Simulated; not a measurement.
# F4Ge, PBEsol: a self-consistent calculation at fixed positions

Program: an electronic-structure code (development build), plane waves with its own PAW datasets. The cell is strained, with displaced atoms. It was generated, and needn't be a real material.

## Input

Lengths are in Å, energies in eV and positions fractional. Keys for the starting density, mixing and convergence are left out.

```yaml
crystal:
  lattice:
    - [-2.801796, 2.79803, 2.798117]
    - [2.794594, -2.796032, 2.788916]
    - [2.798717, 2.792953, -2.796118]
  atoms:
    - { symbol: F, position: [0.340354, 0.354065, 0.345689] }
    - { symbol: F, position: [0.646995, 0.985717, 0.990712] }
    - { symbol: F, position: [0.005027, 0.991908, 0.643831] }
    - { symbol: F, position: [0.004662, 0.652901, 0.001233] }
    - { symbol: Ge, position: [0.990752, 0.002231, 0.992635] }
kpoints:
  mp_grid: { grid: [5, 5, 5], shift: [0.5, 0.5, 0.0] }
magnetization:
  spin_polarized: false
scf:
  occupations: { method: methfessel_paxton, width: 0.2231 }
  lower_state_search: "off"
hamiltonian:
  pseudopotentials: { kind: paw }
  xc: pbesol
basis:
  ecutwfc: 420
```

## Result

- Free energy: -7455.7419 eV per cell, -1491.1484 eV per atom (its zero depends on the PAW datasets)
- Energy extrapolated to zero smearing: -7455.7419 eV per cell
- Valence electrons: 42
- k-points at the start of the run: 63
- Spin: not polarised

Electrons near each atom are the smooth valence density's integral over a sphere (radii in Å: F 0.96, Ge 1.40). The spheres may overlap, only waves up to 11 Å⁻¹ are summed, and the values aren't ionic charges.

| Atom | Electrons |
|---|---|
| F 1 | 6.73 |
| F 2 | 6.78 |
| F 3 | 6.73 |
| F 4 | 6.72 |
| Ge 5 | 15.69 |

Long-wave Fourier components of the smooth valence density, as its integral over the cell times exp(-iG·r), in electrons:

| h k l | d, Å | Re | Im |
|---|---|---|---|
| 1 0 -1 | 3.958 | 15.5 | 0.59 |
| 1 -1 0 | 3.956 | 15.9 | 1.04 |
| 1 0 0 | 3.953 | 15.8 | -0.05 |
| 0 0 1 | 3.952 | 15.5 | 0.56 |
| 0 1 -1 | 3.951 | 15.7 | -0.76 |
| 0 1 0 | 3.948 | 15.5 | 0.88 |
| 1 -1 -1 | 2.797 | -3.30 | 0.81 |
| 1 -1 1 | 2.796 | -2.51 | 0.97 |
| 1 1 -1 | 2.793 | -3.20 | -0.02 |
| 2 -1 -1 | 2.286 | 4.72 | -9.78 |
| 2 -1 0 | 2.285 | 6.00 | -11.3 |
| 2 0 -1 | 2.284 | 5.77 | -11.3 |
| 1 0 -2 | 2.284 | 6.71 | 11.7 |
| 1 1 -2 | 2.283 | 6.28 | 11.4 |

This state isn't known to be the ground state.
